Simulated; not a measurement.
# Na2Fe2O4, a composed functional: a self-consistent calculation at fixed positions

Program: an electronic-structure code (development build), plane waves with its own PAW datasets. The cell is a slab in vacuum. It was generated, and needn't be a real material.

## Input

Lengths are in Å, energies in eV and positions fractional. Keys for the starting density, mixing and convergence are left out.

```yaml
crystal:
  lattice:
    - [3.043346, 0.0, 0.0]
    - [-0.029757, -5.732056, 0.0]
    - [0.0, 0.0, 16.751745]
  atoms:
    - { symbol: Na, position: [0.104309, 0.011366, 0.027106] }
    - { symbol: Na, position: [0.59586, 0.168157, 0.190186] }
    - { symbol: Fe, position: [0.588259, 0.493769, 0.037429], spin: 4.0 }
    - { symbol: Fe, position: [0.142899, 0.690582, 0.190099], spin: 4.0 }
    - { symbol: O, position: [0.600488, 0.811481, 0.102213] }
    - { symbol: O, position: [0.100217, 0.932557, 0.269619] }
    - { symbol: O, position: [0.080087, 0.440456, 0.099379] }
    - { symbol: O, position: [0.592792, 0.562716, 0.265771] }
kpoints:
  mp_grid: { grid: [6, 3, 1], shift: [0.0, 0.0, 0.0] }
magnetization:
  spin_polarized: true
scf:
  occupations: { method: fermi_dirac }
hamiltonian:
  pseudopotentials: { kind: paw }
  xc: { exchange: r2scan, correlation: pbe }
basis:
  ecutwfc: 500
```

## Result

- Free energy: -14217.5405 eV per cell, -1777.1926 eV per atom (its zero depends on the PAW datasets)
- Energy extrapolated to zero smearing: -14217.4911 eV per cell
- Valence electrons: 74
- k-points at the start of the run: 10
- Spin: collinear
- Total spin moment of the cell: about 1.8 μB

Electrons near each atom are the smooth valence density's integral over a sphere (radii in Å: Na 1.40, Fe 1.40, O 0.95). The spheres may overlap, only waves up to 11 Å⁻¹ are summed, and the values aren't ionic charges. The spin moments are the program's own, from other spheres that don't overlap.

| Atom | Electrons | Spin moment, μB |
|---|---|---|
| Na 1 | 8.36 | 0.00 |
| Na 2 | 8.29 | 0.00 |
| Fe 3 | 15.73 | -3.17 |
| Fe 4 | 15.52 | 3.64 |
| O 5 | 5.67 | -0.03 |
| O 6 | 5.41 | 0.92 |
| O 7 | 5.78 | -0.23 |
| O 8 | 5.42 | 0.88 |

Long-wave Fourier components of the smooth valence density, as its integral over the cell times exp(-iG·r), in electrons:

| h k l | d, Å | Re | Im |
|---|---|---|---|
| 0 0 1 | 16.752 | 41.2 | -47.0 |
| 0 0 2 | 8.376 | -3.61 | -34.3 |
| 0 1 0 | 5.732 | -10.7 | 12.8 |
| 0 0 3 | 5.584 | -2.11 | -3.98 |
| 0 1 1 | 5.423 | 2.88 | 7.99 |
| 0 1 -1 | 5.423 | -20.8 | -1.66 |
| 0 1 2 | 4.730 | 0.75 | -1.42 |
| 0 1 -2 | 4.730 | -10.7 | -15.9 |
| 0 0 4 | 4.188 | 15.4 | -5.55 |
| 0 1 3 | 4.000 | -5.38 | 1.11 |
| 0 1 -3 | 4.000 | 2.48 | -12.4 |
| 0 1 4 | 3.381 | -2.56 | 6.33 |
| 0 1 -4 | 3.381 | 2.72 | -5.02 |
| 0 0 5 | 3.350 | 12.4 | -18.3 |

This state isn't known to be the ground state.
